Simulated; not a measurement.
# KF2La, r2SCAN: a self-consistent calculation at fixed positions

Program: an electronic-structure code (development build), plane waves with its own PAW datasets. The cell is a known structure type with other elements put in, at an estimated volume. It was generated, and needn't be a real material.

## Input

Lengths are in Å, energies in eV and positions fractional. Keys for the starting density, mixing and convergence are left out.

```yaml
crystal:
  lattice:
    - [2.062431, 3.572232, 0.0]
    - [-2.062431, 3.572232, 0.0]
    - [-2.062431, 1.190741, 7.192853]
  atoms:
    - { symbol: K, position: [0.5, 0.0, 0.5] }
    - { symbol: F, position: [0.26018, 0.47964, 0.78054] }
    - { symbol: F, position: [0.73982, 0.52036, 0.21946] }
    - { symbol: La, position: [0.0, 0.0, 0.0] }
kpoints:
  mp_grid: { grid: [5, 5, 3], shift: [0.0, 0.0, 0.5] }
magnetization:
  spin_polarized: false
scf:
  occupations: { method: fermi_dirac }
  lower_state_search: "off"
hamiltonian:
  pseudopotentials: { kind: paw }
  xc: r2scan
basis:
  ecutwfc: 500
```

## Result

- Free energy: -9430.4234 eV per cell, -2357.6058 eV per atom (its zero depends on the PAW datasets)
- Energy extrapolated to zero smearing: -9430.3699 eV per cell
- Valence electrons: 34
- k-points at the start of the run: 24
- Spin: not polarised

Electrons near each atom are the smooth valence density's integral over a sphere (radii in Å: K 1.40, F 0.96, La 1.40). The spheres may overlap, only waves up to 11 Å⁻¹ are summed, and the values aren't ionic charges.

| Atom | Electrons |
|---|---|
| K 1 | 7.81 |
| F 2 | 6.67 |
| F 3 | 6.67 |
| La 4 | 8.10 |

Long-wave Fourier components of the smooth valence density, as its integral over the cell times exp(-iG·r), in electrons:

| h k l | d, Å | Re | Im |
|---|---|---|---|
| 0 0 1 | 7.193 | 3.70 | 0.00 |
| 0 0 2 | 3.596 | -0.12 | 0.00 |
| 0 1 1 | 3.524 | -1.57 | 0.00 |
| 1 0 0 | 3.524 | -1.56 | 0.00 |
| 1 1 0 | 3.524 | -1.56 | 0.00 |
| 0 1 0 | 3.391 | -1.32 | 0.00 |
| 1 0 -1 | 3.391 | -1.32 | 0.00 |
| 1 1 1 | 3.391 | -1.32 | 0.00 |
| 0 1 2 | 2.978 | 19.6 | 0.00 |
| 1 0 1 | 2.978 | 19.6 | 0.00 |
| 1 1 -1 | 2.978 | 19.6 | 0.00 |
| 0 1 -1 | 2.752 | -4.36 | 0.00 |
| 1 0 -2 | 2.752 | -4.36 | 0.00 |
| 1 1 2 | 2.752 | -4.36 | 0.00 |

This state isn't known to be the ground state.
